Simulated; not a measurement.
# Ir, PBE with spin-orbit coupling: a self-consistent calculation at fixed positions

Program: an electronic-structure code (development build), plane waves with its own PAW datasets. The cell is a known structure type with other elements put in, at an estimated volume. It was generated, and needn't be a real material.

## Input

Lengths are in Å, energies in eV and positions fractional. Keys for the starting density, mixing and convergence are left out.

```yaml
crystal:
  lattice:
    - [0.0, 1.924862, 1.924862]
    - [1.924862, 0.0, 1.924862]
    - [1.924862, 1.924862, 0.0]
  atoms:
    - { symbol: Ir, position: [0.0, 0.0, 0.0], spin: 1, spin_axis: [0.70711, 0.70711, 0.0] }
kpoints:
  mp_grid: { grid: [8, 8, 8], shift: [0.0, 0.0, 0.0] }
magnetization:
  noncollinear: true
  spin_orbit: true
scf:
  occupations: { method: fermi_dirac }
hamiltonian:
  pseudopotentials: { kind: paw_fr }
  xc: pbe
basis:
  ecutwfc: 420
```

## Result

- Free energy: -11967.1314 eV per cell, -11967.1314 eV per atom (its zero depends on the PAW datasets)
- Energy extrapolated to zero smearing: -11967.1041 eV per cell
- Valence electrons: 17
- k-points at the start of the run: 95
- Spin: spinor wavefunctions, with every site's spin moment under 0.01 μB

Electrons near each atom are the smooth valence density's integral over a sphere (radii in Å: Ir 1.40). The spheres may overlap, only waves up to 11 Å⁻¹ are summed, and the values aren't ionic charges.

| Atom | Electrons |
|---|---|
| Ir 1 | 16.19 |

Long-wave Fourier components of the smooth valence density, as its integral over the cell times exp(-iG·r), in electrons:

| h k l | d, Å | Re | Im |
|---|---|---|---|
| 0 1 0 | 2.223 | 6.75 | 0.00 |
| 1 0 0 | 2.223 | 6.75 | 0.00 |
| 0 0 1 | 2.223 | 6.75 | 0.00 |
| 1 1 1 | 2.223 | 6.75 | 0.00 |
| 0 1 1 | 1.925 | 5.27 | 0.00 |
| 1 0 1 | 1.925 | 5.27 | 0.00 |
| 1 1 0 | 1.925 | 5.27 | 0.00 |
| 0 1 -1 | 1.361 | 2.11 | 0.00 |
| 1 0 -1 | 1.361 | 2.11 | 0.00 |
| 1 -1 0 | 1.361 | 2.11 | 0.00 |
| 1 2 1 | 1.361 | 2.11 | 0.00 |
| 2 1 1 | 1.361 | 2.11 | 0.00 |
| 1 1 2 | 1.361 | 2.11 | 0.00 |
| 0 2 1 | 1.161 | 1.04 | 0.00 |

This state isn't known to be the ground state.
